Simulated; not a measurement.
# Ru2F6, a composed functional: a self-consistent calculation at fixed positions

Program: an electronic-structure code (development build), plane waves with its own PAW datasets. The cell matches entry 2310598 of the Crystallography Open Database, at 0.989 times its volume per atom.

## Input

Lengths are in Å, energies in eV and positions fractional. Keys for the starting density, mixing and convergence are left out.

```yaml
crystal:
  lattice:
    - [5.38821343, 0.0, 0.0]
    - [3.11591774, 4.3958974, 0.0]
    - [3.11591774, 1.61065536, 4.09019002]
  atoms:
    - { symbol: Ru, position: [0.0, 0.0, 0.0] }
    - { symbol: Ru, position: [0.5, 0.5, 0.5] }
    - { symbol: F, position: [0.9, 0.6, 0.25] }
    - { symbol: F, position: [0.25, 0.9, 0.6] }
    - { symbol: F, position: [0.6, 0.25, 0.9] }
    - { symbol: F, position: [0.1, 0.4, 0.75] }
    - { symbol: F, position: [0.75, 0.1, 0.4] }
    - { symbol: F, position: [0.4, 0.75, 0.1] }
kpoints:
  mp_grid: { grid: [5, 5, 5], shift: [0.5, 0.5, 0.5] }
magnetization:
  spin_polarized: false
scf:
  occupations: { method: fermi_dirac }
  lower_state_search: "off"
hamiltonian:
  pseudopotentials: { kind: paw }
  xc: { exchange: pbe, correlation: pbe }
basis:
  ecutwfc: 420
```

## Result

- Free energy: -16603.3739 eV per cell, -2075.4217 eV per atom (its zero depends on the PAW datasets)
- Energy extrapolated to zero smearing: -16603.2425 eV per cell
- Valence electrons: 74
- k-points at the start of the run: 19
- Spin: not polarised

Electrons near each atom are the smooth valence density's integral over a sphere (radii in Å: Ru 1.40, F 0.96). The spheres may overlap, only waves up to 11 Å⁻¹ are summed, and the values aren't ionic charges.

| Atom | Electrons |
|---|---|
| Ru 1 | 15.54 |
| Ru 2 | 15.54 |
| F 3 | 6.74 |
| F 4 | 6.74 |
| F 5 | 6.74 |
| F 6 | 6.74 |
| F 7 | 6.74 |
| F 8 | 6.74 |

Long-wave Fourier components of the smooth valence density, as its integral over the cell times exp(-iG·r), in electrons:

| h k l | d, Å | Re | Im |
|---|---|---|---|
| 0 1 1 | 3.634 | 23.9 | 0.00 |
| 1 1 0 | 3.634 | 23.9 | 0.00 |
| 1 0 1 | 3.634 | 23.9 | 0.00 |
| 1 1 2 | 2.676 | 15.3 | 0.00 |
| 1 2 1 | 2.676 | 15.3 | 0.00 |
| 2 1 1 | 2.676 | 15.3 | 0.00 |
| 0 1 -1 | 2.474 | 1.45 | 0.00 |
| 1 -1 0 | 2.474 | 1.45 | 0.00 |
| 1 0 -1 | 2.474 | 1.45 | 0.00 |
| 2 2 2 | 2.284 | -12.7 | 0.00 |
| 0 2 1 | 2.176 | -22.1 | 0.00 |
| 0 1 2 | 2.176 | 22.1 | 0.00 |
| 1 0 2 | 2.176 | -22.1 | 0.00 |
| 1 2 0 | 2.176 | 22.1 | 0.00 |

This state isn't known to be the ground state.
